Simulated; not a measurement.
# Pb2Br6Ni2, PBE: a self-consistent calculation at fixed positions

Program: an electronic-structure code (development build), plane waves with its own PAW datasets. The cell is a known structure type with other elements put in, at an estimated volume. It was generated, and needn't be a real material.

## Input

Lengths are in Å, energies in eV and positions fractional. Keys for the starting density, mixing and convergence are left out.

```yaml
crystal:
  lattice:
    - [3.626276, 6.280892, 0.0]
    - [-3.626276, 6.280892, 0.0]
    - [0.0, 0.0, 6.359347]
  atoms:
    - { symbol: Pb, position: [0.3333, 0.3334, 0.75] }
    - { symbol: Pb, position: [0.6666, 0.6667, 0.25] }
    - { symbol: Br, position: [0.16, 0.16, 0.25] }
    - { symbol: Br, position: [0.84, 0.32, 0.75] }
    - { symbol: Br, position: [0.68, 0.16, 0.25] }
    - { symbol: Br, position: [0.84, 0.84, 0.75] }
    - { symbol: Br, position: [0.16, 0.68, 0.25] }
    - { symbol: Br, position: [0.32, 0.84, 0.75] }
    - { symbol: Ni, position: [0.0, 0.0, 0.0] }
    - { symbol: Ni, position: [0.0, 0.0, 0.5] }
kpoints:
  mp_grid: { grid: [3, 3, 3], shift: [0.0, 0.0, 0.0] }
magnetization:
  spin_polarized: false
scf:
  occupations: { method: fermi_dirac, width: 0.0409 }
  lower_state_search: "off"
hamiltonian:
  pseudopotentials: { kind: paw }
  xc: pbe
basis:
  ecutwfc: 420
```

## Result

- Free energy: -52193.8157 eV per cell, -5219.3816 eV per atom (its zero depends on the PAW datasets)
- Energy extrapolated to zero smearing: -52193.7987 eV per cell
- Valence electrons: 106
- k-points at the start of the run: 8
- Spin: not polarised

Electrons near each atom are the smooth valence density's integral over a sphere (radii in Å: Pb 1.40, Br 1.40, Ni 1.38). The spheres may overlap, only waves up to 11 Å⁻¹ are summed, and the values aren't ionic charges.

| Atom | Electrons |
|---|---|
| Pb 1 | 11.63 |
| Pb 2 | 11.63 |
| Br 3 | 6.06 |
| Br 4 | 6.06 |
| Br 5 | 6.06 |
| Br 6 | 6.06 |
| Br 7 | 6.06 |
| Br 8 | 6.06 |
| Ni 9 | 17.38 |
| Ni 10 | 17.38 |

Long-wave Fourier components of the smooth valence density, as its integral over the cell times exp(-iG·r), in electrons:

| h k l | d, Å | Re | Im |
|---|---|---|---|
| 1 0 0 | 6.281 | 29.2 | 0.00 |
| 0 1 0 | 6.281 | 29.2 | 0.00 |
| 1 1 0 | 6.281 | 29.2 | 0.00 |
| 1 0 1 | 4.469 | 9.80 | 0.01 |
| 1 0 -1 | 4.469 | -9.80 | -0.01 |
| 0 1 1 | 4.469 | 9.80 | -0.01 |
| 0 1 -1 | 4.469 | -9.80 | 0.01 |
| 1 1 1 | 4.469 | -9.81 | 0.00 |
| 1 1 -1 | 4.469 | 9.81 | 0.00 |
| 1 -1 0 | 3.626 | 39.2 | 0.01 |
| 2 1 0 | 3.626 | 39.2 | 0.01 |
| 1 2 0 | 3.626 | 39.2 | -0.01 |
| 0 0 2 | 3.180 | -6.48 | 0.00 |
| 2 0 0 | 3.140 | 10.8 | 0.00 |

This state isn't known to be the ground state.
